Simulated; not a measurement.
# C2H3F, HSE06: a self-consistent calculation at fixed positions

Program: an electronic-structure code (development build), plane waves with its own PAW datasets. The system is an isolated atom, molecule or cluster in a periodic box.

## Input

Lengths are in Å, energies in eV and positions fractional. Keys for the starting density, mixing and convergence are left out.

```yaml
crystal:
  lattice:
    - [10.605176, 0.0, 0.0]
    - [0.0, 11.515909, 0.0]
    - [0.0, 0.0, 11.045066]
  atoms:
    - { symbol: C, position: [0.502708596, 0.553326943, 0.52986935], spin: 0.0 }
    - { symbol: C, position: [0.50273767, 0.427802418, 0.5715163], spin: 2.0 }
    - { symbol: H, position: [0.59112291, 0.594205639, 0.554326527], spin: 0.0 }
    - { symbol: F, position: [0.489977271, 0.557756847, 0.409363959], spin: 0.0 }
    - { symbol: H, position: [0.428651727, 0.597182857, 0.570275342], spin: 0.0 }
    - { symbol: H, position: [0.40887709, 0.402817143, 0.590636041], spin: 0.0 }
kpoints:
  mp_grid: { grid: [1, 1, 1], shift: [0, 0, 0] }
magnetization:
  spin_polarized: true
scf:
  occupations: { method: gaussian, width: 0.0561 }
hamiltonian:
  pseudopotentials: { kind: paw }
  xc: hse06
basis:
  ecutwfc: 420
```

## Result

- Free energy: -1353.1925 eV per cell, -225.5321 eV per atom (its zero depends on the PAW datasets)
- Valence electrons: 18
- k-points at the start of the run: 1
- Spin: collinear
- Total spin moment of the cell: about 2.0 μB

Electrons near each atom are the smooth valence density's integral over a sphere (radii in Å: C 1.06, H 0.66, F 0.96). The spheres may overlap, only waves up to 11 Å⁻¹ are summed, and the values aren't ionic charges. The spin moments are the program's own, from other spheres that don't overlap.

| Atom | Electrons | Spin moment, μB |
|---|---|---|
| C 1 | 5.09 | 0.00 |
| C 2 | 3.87 | 0.33 |
| H 3 | 0.90 | 0.01 |
| F 4 | 6.90 | 0.03 |
| H 5 | 0.96 | 0.02 |
| H 6 | 0.91 | 0.02 |

Long-wave Fourier components of the smooth valence density, as its integral over the cell times exp(-iG·r), in electrons:

| h k l | d, Å | Re | Im |
|---|---|---|---|
| 0 1 0 | 11.516 | -15.9 | 2.52 |
| 0 0 1 | 11.045 | -15.5 | -0.22 |
| 1 0 0 | 10.605 | -17.0 | -0.68 |
| 0 1 1 | 7.971 | 15.4 | -1.81 |
| 0 1 -1 | 7.971 | 12.0 | -2.67 |
| 1 1 0 | 7.801 | 14.9 | -1.84 |
| 1 -1 0 | 7.801 | 15.2 | 3.00 |
| 1 0 1 | 7.650 | 14.6 | 0.94 |
| 1 0 -1 | 7.650 | 14.7 | 0.11 |
| 1 1 1 | 6.372 | -14.4 | 0.90 |
| 1 1 -1 | 6.372 | -11.2 | 2.49 |
| 1 -1 1 | 6.372 | -11.4 | -2.97 |
| 1 -1 -1 | 6.372 | -14.9 | -2.22 |
| 0 2 0 | 5.758 | 10.6 | -4.54 |

This state isn't known to be the ground state.
